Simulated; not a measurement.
# Cu2Ga2Se4, r2SCAN: a self-consistent calculation at fixed positions

Program: an electronic-structure code (development build), plane waves with its own PAW datasets. The cell is a known structure type with other elements put in, at an estimated volume. It was generated, and needn't be a real material.

## Input

Lengths are in Å, energies in eV and positions fractional. Keys for the starting density, mixing and convergence are left out.

```yaml
crystal:
  lattice:
    - [0.0, 5.589168, 0.0]
    - [5.589168, 0.0, 0.0]
    - [2.794584, 2.794584, -5.473227]
  atoms:
    - { symbol: Cu, position: [0.0, 0.0, 0.0] }
    - { symbol: Cu, position: [0.75, 0.25, 0.5] }
    - { symbol: Ga, position: [0.5, 0.5, 0.0] }
    - { symbol: Ga, position: [0.25, 0.75, 0.5] }
    - { symbol: Se, position: [0.375, 0.397, 0.75] }
    - { symbol: Se, position: [0.603, 0.125, 0.25] }
    - { symbol: Se, position: [0.875, 0.853, 0.75] }
    - { symbol: Se, position: [0.147, 0.625, 0.25] }
kpoints:
  mp_grid: { grid: [4, 4, 4], shift: [0.0, 0.0, 0.0] }
magnetization:
  spin_polarized: false
scf:
  occupations: { method: fermi_dirac }
  lower_state_search: "off"
hamiltonian:
  pseudopotentials: { kind: paw }
  xc: r2scan
basis:
  ecutwfc: 500
```

## Result

- Free energy: -42759.6588 eV per cell, -5344.9574 eV per atom (its zero depends on the PAW datasets)
- Energy extrapolated to zero smearing: -42759.6585 eV per cell
- Valence electrons: 128
- k-points at the start of the run: 13
- Spin: not polarised

Electrons near each atom are the smooth valence density's integral over a sphere (radii in Å: Cu 1.40, Ga 1.40, Se 1.40). The spheres may overlap, only waves up to 11 Å⁻¹ are summed, and the values aren't ionic charges.

| Atom | Electrons |
|---|---|
| Cu 1 | 18.45 |
| Cu 2 | 18.45 |
| Ga 3 | 12.33 |
| Ga 4 | 12.33 |
| Se 5 | 15.25 |
| Se 6 | 15.25 |
| Se 7 | 15.25 |
| Se 8 | 15.25 |

Long-wave Fourier components of the smooth valence density, as its integral over the cell times exp(-iG·r), in electrons:

| h k l | d, Å | Re | Im |
|---|---|---|---|
| 0 1 0 | 4.978 | 3.39 | -3.39 |
| 0 1 1 | 4.978 | 3.39 | 3.39 |
| 1 0 0 | 4.978 | 3.39 | 3.39 |
| 1 0 1 | 4.978 | 3.39 | -3.39 |
| 1 1 0 | 3.204 | 48.7 | 45.0 |
| 1 1 2 | 3.204 | 48.7 | -45.0 |
| 1 -1 1 | 3.204 | 48.7 | 45.0 |
| 1 -1 -1 | 3.204 | 48.7 | -45.0 |
| 0 1 2 | 3.055 | 7.81 | -7.81 |
| 0 1 -1 | 3.055 | 7.81 | 7.81 |
| 1 0 2 | 3.055 | 7.81 | 7.81 |
| 1 0 -1 | 3.055 | 7.81 | -7.81 |
| 0 2 1 | 2.795 | 4.93 | 0.00 |
| 2 0 1 | 2.795 | 4.93 | 0.00 |

This state isn't known to be the ground state.
